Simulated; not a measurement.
# Ag2Ti4In2K4, r2SCAN: a self-consistent calculation at fixed positions

Program: an electronic-structure code (development build), plane waves with its own PAW datasets. The cell is a known structure type with other elements put in, then strained and with its atoms displaced. It was generated, and needn't be a real material.

## Input

Lengths are in Å, energies in eV and positions fractional. Keys for the starting density, mixing and convergence are left out.

```yaml
crystal:
  lattice:
    - [0.016787, 0.02574, 6.522547]
    - [6.454348, -0.001885, 0.016758]
    - [3.216653, 7.382295, -3.223887]
  atoms:
    - { symbol: Ag, position: [0.245922, 0.006081, 0.996103] }
    - { symbol: Ag, position: [0.751608, 0.9897, 0.001169] }
    - { symbol: Ti, position: [0.598376, 0.604116, 0.202777] }
    - { symbol: Ti, position: [0.407104, 0.382544, 0.799174] }
    - { symbol: Ti, position: [0.908527, 0.811747, 0.802929] }
    - { symbol: Ti, position: [0.109058, 0.189424, 0.203324] }
    - { symbol: In, position: [0.748829, 0.49886, 0.005959] }
    - { symbol: In, position: [0.25621, 0.504342, 0.00735] }
    - { symbol: K, position: [0.826527, 0.409144, 0.657294] }
    - { symbol: K, position: [0.171099, 0.578156, 0.354062] }
    - { symbol: K, position: [0.668501, 0.05873, 0.349121] }
    - { symbol: K, position: [0.323386, 0.944423, 0.648106] }
kpoints:
  mp_grid: { grid: [3, 3, 3], shift: [0.5, 0.5, 0.5] }
magnetization:
  spin_polarized: false
scf:
  occupations: { method: fermi_dirac }
  lower_state_search: "off"
hamiltonian:
  pseudopotentials: { kind: paw }
  xc: r2scan
basis:
  ecutwfc: 500
```

## Result

- Free energy: -42607.5683 eV per cell, -3550.6307 eV per atom (its zero depends on the PAW datasets)
- Energy extrapolated to zero smearing: -42607.3229 eV per cell
- Valence electrons: 148
- k-points at the start of the run: 14
- Spin: not polarised

Electrons near each atom are the smooth valence density's integral over a sphere (radii in Å: Ag 1.40, Ti 1.40, In 1.40, K 1.40). The spheres may overlap, only waves up to 11 Å⁻¹ are summed, and the values aren't ionic charges.

| Atom | Electrons |
|---|---|
| Ag 1 | 18.11 |
| Ag 2 | 18.10 |
| Ti 3 | 10.78 |
| Ti 4 | 10.69 |
| Ti 5 | 10.72 |
| Ti 6 | 10.72 |
| In 7 | 11.90 |
| In 8 | 11.93 |
| K 9 | 7.92 |
| K 10 | 7.92 |
| K 11 | 7.92 |
| K 12 | 7.92 |

Long-wave Fourier components of the smooth valence density, as its integral over the cell times exp(-iG·r), in electrons:

| h k l | d, Å | Re | Im |
|---|---|---|---|
| 0 0 1 | 7.396 | 53.6 | -0.60 |
| 1 0 0 | 5.985 | -0.26 | -0.74 |
| 1 0 -1 | 5.951 | 0.28 | -0.26 |
| 0 1 0 | 5.917 | 4.68 | -0.67 |
| 0 1 1 | 5.914 | 4.92 | 2.62 |
| 1 1 0 | 4.600 | -0.85 | 0.34 |
| 1 -1 -1 | 4.576 | 0.71 | -0.10 |
| 1 0 1 | 3.948 | 0.17 | 1.10 |
| 0 1 -1 | 3.919 | 11.5 | -0.76 |
| 1 0 -2 | 3.918 | 0.11 | -0.82 |
| 0 1 2 | 3.917 | 12.0 | 3.89 |
| 1 1 1 | 3.915 | -10.8 | 1.37 |
| 1 -1 0 | 3.902 | 14.2 | -1.76 |
| 1 1 -1 | 3.897 | 11.7 | -0.96 |

This state isn't known to be the ground state.
